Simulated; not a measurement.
# In4Sr2As4, r2SCAN: a self-consistent calculation at fixed positions

Program: an electronic-structure code (development build), plane waves with its own PAW datasets. The cell is strained, with displaced atoms. It was generated, and needn't be a real material.

## Input

Lengths are in Å, energies in eV and positions fractional. Keys for the starting density, mixing and convergence are left out.

```yaml
crystal:
  lattice:
    - [2.113167, 3.607769, -0.032247]
    - [-2.221434, 3.670277, -0.008019]
    - [-0.103921, -0.099713, 18.052186]
  atoms:
    - { symbol: In, position: [0.330045, 0.428839, 0.174487] }
    - { symbol: In, position: [0.696235, 0.660073, 0.667917] }
    - { symbol: In, position: [0.322335, 0.37688, 0.321626] }
    - { symbol: In, position: [0.671906, 0.761519, 0.816065] }
    - { symbol: Sr, position: [0.050582, 0.921134, 0.988556] }
    - { symbol: Sr, position: [0.02476, 0.945733, 0.511586] }
    - { symbol: As, position: [0.352724, 0.244165, 0.618005] }
    - { symbol: As, position: [0.579182, 0.726972, 0.128336] }
    - { symbol: As, position: [0.379913, 0.255457, 0.884933] }
    - { symbol: As, position: [0.633805, 0.674978, 0.381639] }
kpoints:
  mp_grid: { grid: [5, 5, 1], shift: [0.5, 0.5, 0.0] }
magnetization:
  spin_polarized: false
scf:
  occupations: { method: cold, width: 0.0588 }
  lower_state_search: "off"
hamiltonian:
  pseudopotentials: { kind: paw }
  xc: r2scan
basis:
  ecutwfc: 500
```

## Result

- Free energy: -49019.8569 eV per cell, -4901.9857 eV per atom (its zero depends on the PAW datasets)
- Energy extrapolated to zero smearing: -49019.8564 eV per cell
- Valence electrons: 132
- k-points at the start of the run: 13
- Spin: not polarised

Electrons near each atom are the smooth valence density's integral over a sphere (radii in Å: In 1.40, Sr 1.40, As 1.40). The spheres may overlap, only waves up to 11 Å⁻¹ are summed, and the values aren't ionic charges.

| Atom | Electrons |
|---|---|
| In 1 | 11.75 |
| In 2 | 11.61 |
| In 3 | 11.54 |
| In 4 | 11.61 |
| Sr 5 | 8.02 |
| Sr 6 | 8.02 |
| As 7 | 14.31 |
| As 8 | 14.39 |
| As 9 | 14.35 |
| As 10 | 14.16 |

Long-wave Fourier components of the smooth valence density, as the integral over the cell of the density times exp(-iG·r), in electrons:

| h k l | d, Å | Re | Im |
|---|---|---|---|
| 0 0 1 | 18.050 | -1.34 | 0.38 |
| 0 0 2 | 9.025 | -7.70 | -1.85 |
| 0 0 3 | 6.017 | -0.83 | 5.85 |
| 0 0 4 | 4.513 | -47.0 | 2.61 |
| 0 1 0 | 3.772 | -15.0 | 9.60 |
| 0 1 1 | 3.695 | 10.0 | 16.5 |
| 0 1 -1 | 3.689 | -3.14 | -12.9 |
| 1 0 0 | 3.676 | -37.2 | -5.24 |
| 1 1 0 | 3.638 | -29.6 | 2.31 |
| 1 0 -1 | 3.613 | 3.83 | -7.47 |
| 0 0 5 | 3.610 | 3.97 | 7.82 |
| 1 0 1 | 3.591 | -10.2 | 0.38 |
| 1 1 -1 | 3.574 | 3.06 | 18.9 |
| 1 1 1 | 3.558 | 1.81 | -10.4 |

This state isn't known to be the ground state.
